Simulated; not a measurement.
# O8Be2Fe4, PBE +U: a self-consistent calculation at fixed positions

Program: an electronic-structure code (development build), plane waves with its own PAW datasets. The cell is a crystal's, with a point defect. It was generated, and needn't be a real material.

## Input

Lengths are in Å, energies in eV and positions fractional. Keys for the starting density, mixing and convergence are left out.

```yaml
crystal:
  lattice:
    - [0.003677, 3.830166, 4.05929]
    - [4.033193, -0.13244, 4.195407]
    - [4.037236, 3.970327, -0.136483]
  atoms:
    - { symbol: O, position: [0.974931, 0.985071, 0.037614] }
    - { symbol: Be, position: [0.244014, 0.237967, 0.229313] }
    - { symbol: Fe, position: [0.557838, 0.658861, 0.631695], spin: 4.0 }
    - { symbol: Fe, position: [0.132705, 0.632081, 0.597354], spin: 4.0 }
    - { symbol: Fe, position: [0.628698, 0.616151, 0.13956], spin: -4.0 }
    - { symbol: Fe, position: [0.588398, 0.126324, 0.621484], spin: 4.0 }
    - { symbol: O, position: [0.313156, 0.451609, 0.359488] }
    - { symbol: O, position: [0.346635, 0.841481, 0.897243] }
    - { symbol: O, position: [0.3764, 0.35939, 0.880947] }
    - { symbol: O, position: [0.888413, 0.349611, 0.868074] }
    - { symbol: O, position: [0.852602, 0.380455, 0.365339] }
    - { symbol: O, position: [0.90361, 0.880907, 0.845155] }
    - { symbol: O, position: [0.359984, 0.917902, 0.353067] }
    - { symbol: Be, position: [0.902908, 0.858928, 0.38296] }
kpoints:
  mp_grid: { grid: [4, 4, 4], shift: [0.0, 0.0, 0.5] }
magnetization:
  spin_polarized: true
scf:
  occupations: { method: fermi_dirac }
hamiltonian:
  pseudopotentials: { kind: paw }
  xc: pbe
  hubbard:
    projectors: all-electron-ortho-atomic
    sites: [{ species: Fe, l: d, u_eff: 2.07 }]
total_charge: -2
basis:
  ecutwfc: 420
```

## Result

- Free energy: -22609.3407 eV per cell, -1614.9529 eV per atom (its zero depends on the PAW datasets)
- Energy extrapolated to zero smearing: -22609.2544 eV per cell
- Valence electrons: 118
- k-points at the start of the run: 32
- Spin: collinear
- Total spin moment of the cell: about 4.9 μB

Electrons near each atom are the smooth valence density's integral over a sphere (radii in Å: O 0.95, Be 1.31, Fe 1.40). The spheres may overlap, only waves up to 11 Å⁻¹ are summed, and the values aren't ionic charges. The spin moments are the program's own, from other spheres that don't overlap.

| Atom | Electrons | Spin moment, μB |
|---|---|---|
| O 1 | 5.56 | -0.21 |
| Be 2 | 3.63 | 0.01 |
| Fe 3 | 16.31 | 2.81 |
| Fe 4 | 16.94 | 2.22 |
| Fe 5 | 16.22 | -3.11 |
| Fe 6 | 15.81 | 2.94 |
| O 7 | 5.84 | 0.07 |
| O 8 | 5.69 | 0.05 |
| O 9 | 5.79 | 0.21 |
| O 10 | 5.54 | -0.27 |
| O 11 | 5.79 | -0.07 |
| O 12 | 5.61 | -0.07 |
| O 13 | 5.84 | 0.05 |
| Be 14 | 3.63 | -0.06 |

Long-wave Fourier components of the smooth valence density, as its integral over the cell times exp(-iG·r), in electrons:

| h k l | d, Å | Re | Im |
|---|---|---|---|
| 0 0 1 | 4.795 | -12.8 | 16.6 |
| 0 1 0 | 4.789 | -15.3 | 18.3 |
| 1 1 1 | 4.588 | -15.4 | -15.0 |
| 1 0 0 | 4.582 | -18.8 | 5.78 |
| 1 1 0 | 4.188 | 8.51 | -2.55 |
| 0 1 1 | 4.033 | 3.94 | 3.12 |
| 1 0 1 | 3.960 | 9.08 | 4.00 |
| 0 1 -1 | 2.978 | 7.16 | -6.27 |
| 1 2 1 | 2.905 | 1.62 | 4.48 |
| 1 0 -1 | 2.905 | 6.49 | 7.60 |
| 1 1 2 | 2.828 | 7.46 | 6.87 |
| 1 -1 0 | 2.823 | -2.24 | 4.38 |
| 2 1 1 | 2.786 | 2.38 | -4.89 |
| 1 1 -1 | 2.553 | 21.3 | -14.0 |

This state isn't known to be the ground state.
